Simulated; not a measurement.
# B2Gd, r2SCAN: a self-consistent calculation at fixed positions

Program: an electronic-structure code (development build), plane waves with its own PAW datasets. The cell is a known structure type with other elements put in, at an estimated volume. It was generated, and needn't be a real material.

## Input

Lengths are in Å, energies in eV and positions fractional. Keys for the starting density, mixing and convergence are left out.

```yaml
crystal:
  lattice:
    - [3.334993, 0.0, 0.0]
    - [-1.667496, 2.888189, 0.0]
    - [0.0, 0.0, 3.80982]
  atoms:
    - { symbol: B, position: [0.3333, 0.6667, 0.5] }
    - { symbol: B, position: [0.6666, 0.3333, 0.5] }
    - { symbol: Gd, position: [0.0, 0.0, 0.0] }
kpoints:
  mp_grid: { grid: [6, 6, 5], shift: [0.0, 0.0, 0.0] }
magnetization:
  spin_polarized: false
scf:
  occupations: { method: gaussian, width: 0.0215 }
  lower_state_search: standard
hamiltonian:
  pseudopotentials: { kind: paw }
  xc: r2scan
basis:
  ecutwfc: 500
```

## Result

- Free energy: -9652.4826 eV per cell, -3217.4942 eV per atom (its zero depends on the PAW datasets)
- Energy extrapolated to zero smearing: -9652.4824 eV per cell
- Valence electrons: 24
- k-points at the start of the run: 92 (the crystal's symmetry wasn't imposed)
- Spin: not polarised

Electrons near each atom are the smooth valence density's integral over a sphere (radii in Å: B 1.15, Gd 1.40). The spheres may overlap, only waves up to 11 Å⁻¹ are summed, and the values aren't ionic charges.

| Atom | Electrons |
|---|---|
| B 1 | 2.94 |
| B 2 | 2.94 |
| Gd 3 | 16.06 |

Long-wave Fourier components of the smooth valence density, as its integral over the cell times exp(-iG·r), in electrons:

| h k l | d, Å | Re | Im |
|---|---|---|---|
| 0 0 1 | 3.810 | 8.74 | 0.00 |
| 0 1 0 | 2.888 | 8.84 | 0.00 |
| 1 0 0 | 2.888 | 8.82 | 0.00 |
| 1 -1 0 | 2.888 | 8.82 | 0.00 |
| 0 1 1 | 2.302 | 8.80 | 0.00 |
| 0 1 -1 | 2.302 | 8.80 | 0.00 |
| 1 0 1 | 2.302 | 8.78 | 0.00 |
| 1 0 -1 | 2.302 | 8.78 | 0.00 |
| 1 -1 1 | 2.302 | 8.78 | 0.00 |
| 1 -1 -1 | 2.302 | 8.78 | 0.00 |
| 0 0 2 | 1.905 | 6.66 | 0.00 |
| 1 1 0 | 1.667 | 4.90 | 0.00 |
| 1 -2 0 | 1.667 | 4.90 | 0.00 |
| 2 -1 0 | 1.667 | 4.90 | 0.00 |

This state isn't known to be the ground state.
